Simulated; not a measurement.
# Os2O4, a composed functional: a self-consistent calculation at fixed positions

Program: an electronic-structure code (development build), plane waves with its own PAW datasets. The cell is strained, with displaced atoms. It was generated, and needn't be a real material.

## Input

Lengths are in Å, energies in eV and positions fractional. Keys for the starting density, mixing and convergence are left out.

```yaml
crystal:
  lattice:
    - [4.828862, 0.024502, -0.004025]
    - [0.024502, 4.524465, 0.027313]
    - [-0.002848, 0.019324, 3.107863]
  atoms:
    - { symbol: Os, position: [0.004327, 0.992189, 0.000133], spin: 2.0 }
    - { symbol: Os, position: [0.498946, 0.500636, 0.490382], spin: -2.0 }
    - { symbol: O, position: [0.312244, 0.315243, 0.014994], spin: 0.0 }
    - { symbol: O, position: [0.210098, 0.803465, 0.482871], spin: 0.0 }
    - { symbol: O, position: [0.695451, 0.685912, 0.013633], spin: 0.0 }
    - { symbol: O, position: [0.814541, 0.193156, 0.500008], spin: 0.0 }
kpoints:
  mp_grid: { grid: [4, 4, 6], shift: [0, 0, 0] }
magnetization:
  spin_polarized: true
scf:
  occupations: { method: gaussian, width: 0.0508 }
hamiltonian:
  pseudopotentials: { kind: paw }
  xc: { exchange: pbe, correlation: pbe, exx: { coeff: 0.262 } }
basis:
  ecutwfc: 420
```

## Result

- Free energy: -25030.3087 eV per cell, -4171.7181 eV per atom (its zero depends on the PAW datasets)
- Energy extrapolated to zero smearing: -25030.3087 eV per cell
- Valence electrons: 56
- k-points at the start of the run: 52
- Spin: collinear
- Total spin moment of the cell: about 0.0 μB

Electrons near each atom are the smooth valence density's integral over a sphere (radii in Å: Os 1.40, O 0.95). The spheres may overlap, only waves up to 11 Å⁻¹ are summed, and the values aren't ionic charges. The spin moments are the program's own, from other spheres that don't overlap.

| Atom | Electrons | Spin moment, μB |
|---|---|---|
| Os 1 | 15.02 | 0.95 |
| Os 2 | 15.31 | -0.91 |
| O 3 | 5.81 | -0.07 |
| O 4 | 5.83 | 0.02 |
| O 5 | 5.80 | -0.03 |
| O 6 | 5.79 | 0.06 |

Long-wave Fourier components of the smooth valence density, as its integral over the cell times exp(-iG·r), in electrons:

| h k l | d, Å | Re | Im |
|---|---|---|---|
| 1 0 0 | 4.829 | -0.41 | -0.58 |
| 0 1 0 | 4.524 | -0.61 | 0.68 |
| 1 1 0 | 3.319 | 22.0 | -0.20 |
| 1 -1 0 | 3.284 | 21.3 | -0.16 |
| 0 0 1 | 3.108 | 0.01 | -1.89 |
| 1 0 -1 | 2.615 | 10.3 | -0.51 |
| 1 0 1 | 2.611 | 9.37 | 0.70 |
| 0 1 1 | 2.576 | 9.57 | 0.93 |
| 0 1 -1 | 2.547 | 8.65 | -0.24 |
| 2 0 0 | 2.414 | 2.50 | 0.91 |
| 1 1 1 | 2.277 | -11.9 | 0.43 |
| 1 -1 -1 | 2.269 | 12.5 | -0.48 |
| 0 2 0 | 2.262 | 2.48 | 0.49 |
| 1 1 -1 | 2.260 | -11.8 | 1.03 |

This state isn't known to be the ground state.
